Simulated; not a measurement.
# Ta3Ge6, r2SCAN: a self-consistent calculation at fixed positions

Program: an electronic-structure code (development build), plane waves with its own PAW datasets. The cell is a slab in vacuum. It was generated, and needn't be a real material.

## Input

Lengths are in Å, energies in eV and positions fractional. Keys for the starting density, mixing and convergence are left out.

```yaml
crystal:
  lattice:
    - [9.0388, 0.0, 0.0]
    - [-4.100906, -7.554639, 0.0]
    - [0.0, 0.0, 10.764963]
  atoms:
    - { symbol: Ta, position: [0.432279, 0.679053, 0.09838] }
    - { symbol: Ta, position: [0.778038, 0.143548, 0.044229] }
    - { symbol: Ta, position: [0.119616, 0.79857, 0.084432] }
    - { symbol: Ge, position: [0.435434, 0.39373, 0.140259] }
    - { symbol: Ge, position: [0.783654, 0.49749, 0.073658] }
    - { symbol: Ge, position: [0.130893, 0.465292, 0.151082] }
    - { symbol: Ge, position: [0.45652, 0.050166, 0.128011] }
    - { symbol: Ge, position: [0.78646, 0.796814, 0.128222] }
    - { symbol: Ge, position: [0.121761, 0.136736, 0.149685] }
kpoints:
  mp_grid: { grid: [3, 3, 1], shift: [0.5, 0.0, 0.0] }
magnetization:
  spin_polarized: false
scf:
  occupations: { method: fermi_dirac }
  lower_state_search: "off"
hamiltonian:
  pseudopotentials: { kind: paw }
  xc: r2scan
basis:
  ecutwfc: 500
```

## Result

- Free energy: -55632.8751 eV per cell, -6181.4306 eV per atom (its zero depends on the PAW datasets)
- Energy extrapolated to zero smearing: -55632.6699 eV per cell
- Valence electrons: 123
- k-points at the start of the run: 5
- Spin: not polarised

Electrons near each atom are the smooth valence density's integral over a sphere (radii in Å: Ta 1.40, Ge 1.40). The spheres may overlap, only waves up to 11 Å⁻¹ are summed, and the values aren't ionic charges.

| Atom | Electrons |
|---|---|
| Ta 1 | 10.92 |
| Ta 2 | 10.66 |
| Ta 3 | 10.70 |
| Ge 4 | 12.79 |
| Ge 5 | 12.63 |
| Ge 6 | 12.76 |
| Ge 7 | 12.66 |
| Ge 8 | 12.67 |
| Ge 9 | 12.60 |

Long-wave Fourier components of the smooth valence density, as its integral over the cell times exp(-iG·r), in electrons:

| h k l | d, Å | Re | Im |
|---|---|---|---|
| 0 0 1 | 10.765 | 87.2 | -74.4 |
| 1 0 0 | 7.944 | -0.70 | -3.15 |
| 1 -1 0 | 7.566 | 5.90 | -0.40 |
| 0 1 0 | 7.555 | -5.76 | -0.28 |
| 1 0 1 | 6.392 | -10.5 | 4.99 |
| 1 0 -1 | 6.392 | 9.38 | 2.32 |
| 1 -1 1 | 6.190 | 0.58 | -12.5 |
| 1 -1 -1 | 6.190 | -1.30 | 8.08 |
| 0 1 1 | 6.184 | -5.29 | 6.49 |
| 0 1 -1 | 6.184 | -2.03 | -2.58 |
| 0 0 2 | 5.383 | 13.3 | -93.3 |
| 2 -1 0 | 4.513 | 8.23 | 1.04 |
| 1 1 0 | 4.505 | -5.58 | 3.19 |
| 1 0 2 | 4.456 | -6.72 | 18.6 |

This state isn't known to be the ground state.
